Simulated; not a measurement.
# S2F2Nd2, a composed functional: a self-consistent calculation at fixed positions

Program: an electronic-structure code (development build), plane waves with its own PAW datasets. The cell is a known structure type with other elements put in, at an estimated volume. It was generated, and needn't be a real material.

## Input

Lengths are in Å, energies in eV and positions fractional. Keys for the starting density, mixing and convergence are left out.

```yaml
crystal:
  lattice:
    - [3.84608, 0.0, 0.0]
    - [0.0, 3.84608, 0.0]
    - [0.0, 0.0, 6.902999]
  atoms:
    - { symbol: S, position: [0.25, 0.25, 0.6461] }
    - { symbol: S, position: [0.75, 0.75, 0.3539] }
    - { symbol: F, position: [0.75, 0.25, 0.0] }
    - { symbol: F, position: [0.25, 0.75, 0.0] }
    - { symbol: Nd, position: [0.25, 0.25, 0.22887], spin: 3.0 }
    - { symbol: Nd, position: [0.75, 0.75, 0.77113], spin: 3.0 }
kpoints:
  mp_grid: { grid: [5, 5, 3], shift: [0, 0, 0] }
magnetization:
  spin_polarized: true
scf:
  occupations: { method: methfessel_paxton, width: 0.0639 }
hamiltonian:
  pseudopotentials: { kind: paw }
  xc:
    exchange: pbe
    correlation: pbe
    exx: { coeff: 0.297, omega: 0.207 }
basis:
  ecutwfc: 420
```

## Result

- Free energy: -18104.3280 eV per cell, -3017.3880 eV per atom (its zero depends on the PAW datasets)
- Energy extrapolated to zero smearing: -18104.3280 eV per cell
- Valence electrons: 54
- k-points at the start of the run: 12
- Spin: collinear
- Total spin moment of the cell: about 6.0 μB

Electrons near each atom are the smooth valence density's integral over a sphere (radii in Å: S 1.32, F 0.96, Nd 1.40). The spheres may overlap, only waves up to 11 Å⁻¹ are summed, and the values aren't ionic charges. The spin moments are the program's own, from other spheres that don't overlap.

| Atom | Electrons | Spin moment, μB |
|---|---|---|
| S 1 | 5.51 | -0.03 |
| S 2 | 5.51 | -0.03 |
| F 3 | 6.79 | 0.00 |
| F 4 | 6.79 | 0.00 |
| Nd 5 | 11.37 | 2.94 |
| Nd 6 | 11.37 | 2.94 |

Long-wave Fourier components of the smooth valence density, as its integral over the cell times exp(-iG·r), in electrons:

| h k l | d, Å | Re | Im |
|---|---|---|---|
| 0 0 1 | 6.903 | 10.1 | 0.00 |
| 0 0 2 | 3.451 | -4.76 | 0.00 |
| 0 1 1 | 3.360 | -9.46 | 0.00 |
| 0 1 -1 | 3.360 | 9.46 | 0.00 |
| 1 0 1 | 3.360 | -9.46 | 0.00 |
| 1 0 -1 | 3.360 | 9.46 | 0.00 |
| 1 1 0 | 2.720 | -5.43 | 0.00 |
| 1 -1 0 | 2.720 | 5.43 | 0.00 |
| 0 1 2 | 2.569 | -6.51 | 0.00 |
| 0 1 -2 | 2.569 | 6.51 | 0.00 |
| 1 0 2 | 2.569 | -6.51 | 0.00 |
| 1 0 -2 | 2.569 | 6.51 | 0.00 |
| 1 1 1 | 2.530 | 10.9 | 0.01 |
| 1 1 -1 | 2.530 | 10.9 | -0.01 |

This state isn't known to be the ground state. An open f shell has many self-consistent states, and a run often ends in a higher one.
